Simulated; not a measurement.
# ScO6N3, a composed functional: a self-consistent calculation at fixed positions

Program: an electronic-structure code (development build), plane waves with its own PAW datasets. The cell is a known structure type with other elements put in, then strained and with its atoms displaced. It was generated, and needn't be a real material.

## Input

Lengths are in Å, energies in eV and positions fractional. Keys for the starting density, mixing and convergence are left out.

```yaml
crystal:
  lattice:
    - [5.180074, 3.122537, 1.450706]
    - [-5.063854, 2.923628, 1.445337]
    - [-0.11415, -5.832262, 0.967533]
  atoms:
    - { symbol: Sc, position: [0.278756, 0.275114, 0.278088] }
    - { symbol: O, position: [0.561323, 0.152842, 0.157318] }
    - { symbol: O, position: [0.154499, 0.567576, 0.156078] }
    - { symbol: O, position: [0.172056, 0.154552, 0.566661] }
    - { symbol: O, position: [0.602928, 0.85757, 0.853751] }
    - { symbol: O, position: [0.861082, 0.604101, 0.86065] }
    - { symbol: O, position: [0.849398, 0.854277, 0.597054] }
    - { symbol: "N", position: [0.431352, 0.893214, 0.891617] }
    - { symbol: "N", position: [0.885366, 0.422711, 0.884112] }
    - { symbol: "N", position: [0.89292, 0.889331, 0.426595] }
kpoints:
  mp_grid: { grid: [5, 5, 5], shift: [0.5, 0.5, 0.5] }
magnetization:
  spin_polarized: false
scf:
  occupations: { method: gaussian, width: 0.049 }
  lower_state_search: "off"
hamiltonian:
  pseudopotentials: { kind: paw }
  xc:
    exchange: { pbe: { weight: 1.0, kappa: 0.477, mu: 0.217 } }
    correlation: lyp
basis:
  ecutwfc: 420
```

## Result

- Free energy: -6665.4912 eV per cell, -666.5491 eV per atom (its zero depends on the PAW datasets)
- Energy extrapolated to zero smearing: -6665.4912 eV per cell
- Valence electrons: 62
- k-points at the start of the run: 63
- Spin: not polarised

Electrons near each atom are the smooth valence density's integral over a sphere (radii in Å: Sc 1.40, O 0.95, N 1.02). The spheres may overlap, only waves up to 11 Å⁻¹ are summed, and the values aren't ionic charges.

| Atom | Electrons |
|---|---|
| Sc 1 | 9.25 |
| O 2 | 6.22 |
| O 3 | 6.27 |
| O 4 | 5.93 |
| O 5 | 5.94 |
| O 6 | 6.07 |
| O 7 | 5.99 |
| N 8 | 6.46 |
| N 9 | 6.73 |
| N 10 | 6.06 |

Long-wave Fourier components of the smooth valence density, as its integral over the cell times exp(-iG·r), in electrons:

| h k l | d, Å | Re | Im |
|---|---|---|---|
| 1 0 -1 | 5.182 | 6.58 | 0.46 |
| 1 -1 0 | 5.119 | 5.79 | -0.81 |
| 0 1 -1 | 5.011 | 5.65 | 0.22 |
| 1 0 0 | 3.608 | 3.37 | 0.27 |
| 0 1 0 | 3.593 | 4.29 | 0.53 |
| 0 0 1 | 3.392 | 3.72 | 0.40 |
| 1 1 -1 | 3.068 | -19.6 | -1.32 |
| 2 -1 -1 | 3.002 | -6.94 | -2.23 |
| 1 1 -2 | 2.937 | -7.10 | 2.67 |
| 1 -2 1 | 2.902 | -7.65 | 3.35 |
| 1 -1 -1 | 2.850 | -18.7 | 1.68 |
| 1 -1 1 | 2.806 | -18.9 | -1.16 |
| 2 0 -1 | 2.662 | 12.2 | -6.16 |
| 0 2 -1 | 2.603 | 11.6 | -6.56 |

This state isn't known to be the ground state.
